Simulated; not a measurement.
# N2H12Ga2, a composed functional: a self-consistent calculation at fixed positions

Program: an electronic-structure code (development build), plane waves with its own PAW datasets. The cell is a known structure type with other elements put in, at an estimated volume. It was generated, and needn't be a real material.

## Input

Lengths are in Å, energies in eV and positions fractional. Keys for the starting density, mixing and convergence are left out.

```yaml
crystal:
  lattice:
    - [5.738221, 0.0, 0.0]
    - [0.0, 5.197903, 0.0]
    - [0.0, 0.0, 5.303201]
  atoms:
    - { symbol: "N", position: [0.0, 0.235, 0.314] }
    - { symbol: "N", position: [0.5, 0.765, 0.814] }
    - { symbol: H, position: [0.0, 0.453, 0.341] }
    - { symbol: H, position: [0.5, 0.547, 0.841] }
    - { symbol: H, position: [0.14, 0.148, 0.397] }
    - { symbol: H, position: [0.36, 0.852, 0.897] }
    - { symbol: H, position: [0.86, 0.148, 0.397] }
    - { symbol: H, position: [0.64, 0.852, 0.897] }
    - { symbol: Ga, position: [0.0, 0.185, 0.0] }
    - { symbol: Ga, position: [0.5, 0.815, 0.5] }
    - { symbol: H, position: [0.0, 0.957, 0.94] }
    - { symbol: H, position: [0.5, 0.043, 0.44] }
    - { symbol: H, position: [0.185, 0.264, 0.9] }
    - { symbol: H, position: [0.315, 0.736, 0.4] }
    - { symbol: H, position: [0.815, 0.264, 0.9] }
    - { symbol: H, position: [0.685, 0.736, 0.4] }
kpoints:
  mp_grid: { grid: [3, 4, 4], shift: [0.0, 0.0, 0.5] }
magnetization:
  spin_polarized: false
scf:
  occupations: { method: gaussian, width: 0.2168 }
  lower_state_search: "off"
hamiltonian:
  pseudopotentials: { kind: paw }
  xc: { exchange: r2scan, correlation: pbesol }
basis:
  ecutwfc: 500
```

## Result

- Free energy: -8549.1531 eV per cell, -534.3221 eV per atom (its zero depends on the PAW datasets)
- Energy extrapolated to zero smearing: -8549.1531 eV per cell
- Valence electrons: 48
- k-points at the start of the run: 12
- Spin: not polarised

Electrons near each atom are the smooth valence density's integral over a sphere (radii in Å: N 1.02, H 0.66, Ga 1.40). The spheres may overlap, only waves up to 11 Å⁻¹ are summed, and the values aren't ionic charges.

| Atom | Electrons |
|---|---|
| N 1 | 5.63 |
| N 2 | 5.63 |
| H 3 | 0.74 |
| H 4 | 0.74 |
| H 5 | 0.95 |
| H 6 | 0.95 |
| H 7 | 0.95 |
| H 8 | 0.95 |
| Ga 9 | 14.39 |
| Ga 10 | 14.39 |
| H 11 | 0.95 |
| H 12 | 0.95 |
| H 13 | 0.92 |
| H 14 | 0.92 |
| H 15 | 0.92 |
| H 16 | 0.92 |

Long-wave Fourier components of the smooth valence density, as its integral over the cell times exp(-iG·r), in electrons:

| h k l | d, Å | Re | Im |
|---|---|---|---|
| 0 1 0 | 5.198 | 11.6 | 0.00 |
| 1 0 1 | 3.895 | 18.2 | -7.88 |
| 1 0 -1 | 3.895 | 18.2 | 7.88 |
| 1 1 0 | 3.852 | 0.00 | -29.4 |
| 1 -1 0 | 3.852 | 0.00 | 29.4 |
| 0 1 1 | 3.712 | -6.83 | -15.9 |
| 0 1 -1 | 3.712 | 6.83 | -15.9 |
| 1 1 1 | 3.117 | 8.40 | 0.15 |
| 1 1 -1 | 3.117 | 8.40 | -0.15 |
| 1 -1 1 | 3.117 | 8.40 | 0.15 |
| 1 -1 -1 | 3.117 | 8.40 | -0.15 |
| 2 0 0 | 2.869 | 24.5 | 0.00 |
| 0 0 2 | 2.652 | 14.9 | 11.1 |
| 0 2 0 | 2.599 | -18.9 | 0.00 |

This state isn't known to be the ground state.
